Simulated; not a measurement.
# I2O2Br2, PBE: a self-consistent calculation at fixed positions

Program: an electronic-structure code (development build), plane waves with its own PAW datasets. The cell is a known structure type with other elements put in, then strained and with its atoms displaced. It was generated, and needn't be a real material.

## Input

Lengths are in Å, energies in eV and positions fractional. Keys for the starting density, mixing and convergence are left out.

```yaml
crystal:
  lattice:
    - [4.309895, 0.012687, -0.044081]
    - [0.012687, 4.217821, 0.010615]
    - [-0.074717, 0.017992, 7.324424]
  atoms:
    - { symbol: I, position: [0.002185, 0.534063, 0.618307] }
    - { symbol: I, position: [0.522336, 0.047283, 0.373142] }
    - { symbol: O, position: [0.934395, 0.087503, 0.034661] }
    - { symbol: O, position: [0.434868, 0.478827, 0.987385] }
    - { symbol: Br, position: [0.948808, 0.469797, 0.171776] }
    - { symbol: Br, position: [0.496686, 0.025242, 0.83867] }
kpoints:
  mp_grid: { grid: [4, 4, 3], shift: [0.5, 0.5, 0.5] }
magnetization:
  spin_polarized: false
scf:
  occupations: { method: fermi_dirac }
  lower_state_search: "off"
hamiltonian:
  pseudopotentials: { kind: paw }
  xc: pbe
basis:
  ecutwfc: 420
```

## Result

- Free energy: -21717.0749 eV per cell, -3619.5125 eV per atom (its zero depends on the PAW datasets)
- Energy extrapolated to zero smearing: -21716.9627 eV per cell
- Valence electrons: 60
- k-points at the start of the run: 24
- Spin: not polarised

Electrons near each atom are the smooth valence density's integral over a sphere (radii in Å: I 1.40, O 0.95, Br 1.40). The spheres may overlap, only waves up to 11 Å⁻¹ are summed, and the values aren't ionic charges.

| Atom | Electrons |
|---|---|
| I 1 | 14.92 |
| I 2 | 14.94 |
| O 3 | 5.42 |
| O 4 | 5.29 |
| Br 5 | 5.98 |
| Br 6 | 5.75 |

Long-wave Fourier components of the smooth valence density, as its integral over the cell times exp(-iG·r), in electrons:

| h k l | d, Å | Re | Im |
|---|---|---|---|
| 0 0 1 | 7.323 | -4.77 | -1.52 |
| 1 0 0 | 4.309 | -0.14 | 2.88 |
| 0 1 0 | 4.218 | -0.89 | -5.85 |
| 1 0 -1 | 3.748 | -3.93 | -9.38 |
| 1 0 1 | 3.681 | 2.02 | 8.16 |
| 0 1 1 | 3.663 | -4.62 | -13.8 |
| 0 0 2 | 3.662 | 6.28 | -0.97 |
| 0 1 -1 | 3.647 | 4.80 | 7.63 |
| 1 1 0 | 3.023 | -16.0 | 7.27 |
| 1 -1 0 | 3.005 | -18.4 | 0.35 |
| 1 0 -2 | 2.819 | 0.33 | 24.4 |
| 1 1 -1 | 2.805 | 18.3 | -2.38 |
| 1 -1 -1 | 2.798 | 16.4 | 6.22 |
| 1 1 1 | 2.784 | 17.9 | -4.05 |

This state isn't known to be the ground state.
